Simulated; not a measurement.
# KMgO6C2N, r2SCAN: a self-consistent calculation at fixed positions

Program: an electronic-structure code (development build), plane waves with its own PAW datasets. The cell is a crystal's, with a point defect. It was generated, and needn't be a real material.

## Input

Lengths are in Å, energies in eV and positions fractional. Keys for the starting density, mixing and convergence are left out.

```yaml
crystal:
  lattice:
    - [5.158562, -0.022426, 0.009323]
    - [-2.598702, 4.486221, 0.009564]
    - [-2.575362, 1.52119, 5.803069]
  atoms:
    - { symbol: K, position: [0.491397, 0.509763, 0.485314] }
    - { symbol: Mg, position: [0.991036, 0.023389, 0.971783] }
    - { symbol: O, position: [0.122485, 0.429243, 0.79246] }
    - { symbol: O, position: [0.556597, 0.879004, 0.765231] }
    - { symbol: O, position: [0.105216, 0.896092, 0.771782] }
    - { symbol: O, position: [0.472155, 0.102067, 0.23586] }
    - { symbol: O, position: [0.897462, 0.541199, 0.236856] }
    - { symbol: O, position: [0.854299, 0.098204, 0.226305] }
    - { symbol: C, position: [0.24485, 0.710575, 0.795048] }
    - { symbol: C, position: [0.753043, 0.269949, 0.211083] }
    - { symbol: "N", position: [0.969443, 0.468633, 0.011833] }
kpoints:
  mp_grid: { grid: [4, 4, 3], shift: [0.5, 0.0, 0.5] }
magnetization:
  spin_polarized: false
scf:
  occupations: { method: fermi_dirac }
  lower_state_search: "off"
hamiltonian:
  pseudopotentials: { kind: paw }
  xc: r2scan
basis:
  ecutwfc: 500
```

## Result

- Free energy: -7762.0788 eV per cell, -705.6435 eV per atom (its zero depends on the PAW datasets)
- Energy extrapolated to zero smearing: -7762.0787 eV per cell
- Valence electrons: 68
- k-points at the start of the run: 24
- Spin: not polarised

Electrons near each atom are the smooth valence density's integral over a sphere (radii in Å: K 1.40, Mg 1.40, O 0.95, C 1.06, N 1.02). The spheres may overlap, only waves up to 11 Å⁻¹ are summed, and the values aren't ionic charges.

| Atom | Electrons |
|---|---|
| K 1 | 7.81 |
| Mg 2 | 9.50 |
| O 3 | 6.01 |
| O 4 | 5.78 |
| O 5 | 5.79 |
| O 6 | 5.96 |
| O 7 | 5.95 |
| O 8 | 6.08 |
| C 9 | 5.14 |
| C 10 | 6.56 |
| N 11 | 4.54 |

Long-wave Fourier components of the smooth valence density, as its integral over the cell times exp(-iG·r), in electrons:

| h k l | d, Å | Re | Im |
|---|---|---|---|
| 0 0 1 | 5.803 | 11.8 | 0.38 |
| 1 -1 -1 | 4.344 | 3.10 | -2.98 |
| 0 1 0 | 4.327 | 3.31 | -1.93 |
| 1 0 0 | 4.320 | 10.4 | 2.16 |
| 0 1 1 | 3.990 | -3.85 | -0.70 |
| 1 -1 0 | 3.988 | -4.30 | 4.37 |
| 1 0 -1 | 3.954 | 3.46 | -1.40 |
| 1 -1 -2 | 3.124 | 22.3 | -3.09 |
| 1 0 1 | 3.122 | 30.1 | 3.02 |
| 0 1 -1 | 3.110 | 20.7 | -4.04 |
| 0 0 2 | 2.901 | -14.0 | 4.52 |
| 0 1 2 | 2.756 | -8.95 | -0.66 |
| 1 -1 1 | 2.751 | -9.24 | 6.04 |
| 1 0 -2 | 2.734 | -3.76 | -3.07 |

This state isn't known to be the ground state.
